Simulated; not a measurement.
# Ta2K4S8Ag2, PBE: a self-consistent calculation at fixed positions

Program: an electronic-structure code (development build), plane waves with its own PAW datasets. The cell matches entry 4027810 of the Crystallography Open Database, at 1.031 times its volume per atom.

## Input

Lengths are in Å, energies in eV and positions fractional. Keys for the starting density, mixing and convergence are left out.

```yaml
crystal:
  lattice:
    - [0.0, 6.66675046, 11.43961235]
    - [2.9951628, 0.0, 11.43961235]
    - [2.9951628, 6.66675046, 0.0]
  atoms:
    - { symbol: Ta, position: [0.375, 0.375, 0.375] }
    - { symbol: Ta, position: [0.625, 0.625, 0.625] }
    - { symbol: K, position: [0.5559, 0.5559, 0.1941] }
    - { symbol: K, position: [0.1941, 0.1941, 0.5559] }
    - { symbol: K, position: [0.4441, 0.4441, 0.8059] }
    - { symbol: K, position: [0.8059, 0.8059, 0.4441] }
    - { symbol: S, position: [0.2528, 0.8806, 0.7906] }
    - { symbol: S, position: [0.8806, 0.2528, 0.576] }
    - { symbol: S, position: [0.576, 0.7906, 0.8806] }
    - { symbol: S, position: [0.7906, 0.576, 0.2528] }
    - { symbol: S, position: [0.7472, 0.1194, 0.2094] }
    - { symbol: S, position: [0.1194, 0.7472, 0.424] }
    - { symbol: S, position: [0.424, 0.2094, 0.1194] }
    - { symbol: S, position: [0.2094, 0.424, 0.7472] }
    - { symbol: Ag, position: [0.875, 0.875, 0.875] }
    - { symbol: Ag, position: [0.125, 0.125, 0.125] }
kpoints:
  mp_grid: { grid: [4, 4, 4], shift: [0.5, 0.5, 0.0] }
magnetization:
  spin_polarized: false
scf:
  occupations: { method: fermi_dirac }
hamiltonian:
  pseudopotentials: { kind: paw }
  xc: pbe
basis:
  ecutwfc: 420
```

## Result

- Free energy: -48430.0360 eV per cell, -3026.8773 eV per atom (its zero depends on the PAW datasets)
- Energy extrapolated to zero smearing: -48430.0360 eV per cell
- Valence electrons: 148
- k-points at the start of the run: 15
- Spin: not polarised

Electrons near each atom are the smooth valence density's integral over a sphere (radii in Å: Ta 1.40, K 1.40, S 1.32, Ag 1.40). The spheres may overlap, only waves up to 11 Å⁻¹ are summed, and the values aren't ionic charges.

| Atom | Electrons |
|---|---|
| Ta 1 | 11.51 |
| Ta 2 | 11.51 |
| K 3 | 7.80 |
| K 4 | 7.80 |
| K 5 | 7.80 |
| K 6 | 7.80 |
| S 7 | 5.39 |
| S 8 | 5.39 |
| S 9 | 5.39 |
| S 10 | 5.39 |
| S 11 | 5.39 |
| S 12 | 5.39 |
| S 13 | 5.39 |
| S 14 | 5.39 |
| Ag 15 | 18.08 |
| Ag 16 | 18.08 |

Long-wave Fourier components of the smooth valence density, as the integral over the cell of the density times exp(-iG·r), in electrons:

| h k l | d, Å | Re | Im |
|---|---|---|---|
| 0 1 -1 | 5.760 | 43.4 | 0.00 |
| 2 1 1 | 5.760 | -43.4 | 0.00 |
| 2 2 0 | 5.720 | -53.6 | 0.00 |
| 0 0 1 | 5.315 | 1.28 | 0.00 |
| 0 1 0 | 5.315 | 1.28 | 0.00 |
| 1 0 0 | 5.315 | 1.28 | 0.00 |
| 1 1 1 | 5.315 | -1.28 | 0.00 |
| 1 1 -1 | 4.442 | 12.3 | 0.00 |
| 1 2 0 | 4.442 | -12.3 | 0.00 |
| 2 1 0 | 4.442 | -12.3 | 0.00 |
| 2 2 1 | 4.442 | -12.3 | 0.00 |
| 1 0 2 | 3.527 | 2.39 | 0.00 |
| 1 -1 1 | 3.527 | -2.39 | 0.00 |
| 2 0 1 | 3.527 | 2.39 | 0.00 |

This state isn't known to be the ground state.
